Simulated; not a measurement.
# As2Mn2O7, a composed functional: a self-consistent calculation at fixed positions

Program: an electronic-structure code (development build), plane waves with its own PAW datasets. The cell is disordered. It was generated, and needn't be a real material.

## Input

Lengths are in Å, energies in eV and positions fractional. Keys for the starting density, mixing and convergence are left out.

```yaml
crystal:
  lattice:
    - [5.328677, 0.181938, 0.499082]
    - [1.653141, 4.943163, -0.585094]
    - [-0.763796, -0.563057, 5.447628]
  atoms:
    - { symbol: As, position: [0.118717, 0.109565, 0.455657] }
    - { symbol: As, position: [0.847925, 0.949757, 0.053533] }
    - { symbol: Mn, position: [0.34739, 0.927278, 0.885502] }
    - { symbol: Mn, position: [0.653419, 0.721139, 0.393108] }
    - { symbol: O, position: [0.189063, 0.419852, 0.833993] }
    - { symbol: O, position: [0.646704, 0.215413, 0.461755] }
    - { symbol: O, position: [0.768527, 0.526735, 0.770951] }
    - { symbol: O, position: [0.117047, 0.569354, 0.534439] }
    - { symbol: O, position: [0.940395, 0.358977, 0.044462] }
    - { symbol: O, position: [0.270823, 0.639467, 0.151473] }
    - { symbol: O, position: [0.574153, 0.310837, 0.87347] }
kpoints:
  mp_grid: { grid: [4, 4, 4], shift: [0.0, 0.5, 0.5] }
magnetization:
  spin_polarized: false
scf:
  occupations: { method: cold, width: 0.0866 }
  lower_state_search: "off"
hamiltonian:
  pseudopotentials: { kind: paw }
  xc: { exchange: b88, correlation: none }
basis:
  ecutwfc: 420
```

## Result

- Free energy: -21294.2377 eV per cell, -1935.8398 eV per atom (its zero depends on the PAW datasets)
- Energy extrapolated to zero smearing: -21294.2388 eV per cell
- Valence electrons: 102
- k-points at the start of the run: 32
- Spin: not polarised

Electrons near each atom are the smooth valence density's integral over a sphere (radii in Å: As 1.40, Mn 1.40, O 0.95). The spheres may overlap, only waves up to 11 Å⁻¹ are summed, and the values aren't ionic charges.

| Atom | Electrons |
|---|---|
| As 1 | 13.55 |
| As 2 | 13.62 |
| Mn 3 | 13.81 |
| Mn 4 | 13.74 |
| O 5 | 5.26 |
| O 6 | 5.33 |
| O 7 | 5.32 |
| O 8 | 5.31 |
| O 9 | 5.35 |
| O 10 | 5.34 |
| O 11 | 5.26 |

Long-wave Fourier components of the smooth valence density, as its integral over the cell times exp(-iG·r), in electrons:

| h k l | d, Å | Re | Im |
|---|---|---|---|
| 0 0 1 | 5.351 | 4.28 | 0.52 |
| 1 0 0 | 5.042 | 4.59 | 1.84 |
| 0 1 0 | 4.788 | 8.18 | 4.46 |
| 1 1 0 | 4.253 | -2.71 | -12.7 |
| 0 1 -1 | 4.109 | -2.09 | 7.57 |
| 1 0 1 | 3.741 | 8.33 | -5.21 |
| 1 1 -1 | 3.683 | 3.43 | 14.3 |
| 1 0 -1 | 3.602 | -8.78 | 4.51 |
| 0 1 1 | 3.196 | 12.4 | -2.84 |
| 1 1 1 | 3.061 | 9.38 | 6.18 |
| 1 -1 0 | 3.006 | 3.62 | 5.06 |
| 1 -1 1 | 2.846 | 0.48 | -10.8 |
| 0 0 2 | 2.675 | 21.7 | 20.5 |
| 0 1 -2 | 2.629 | 14.6 | -10.4 |

This state isn't known to be the ground state.
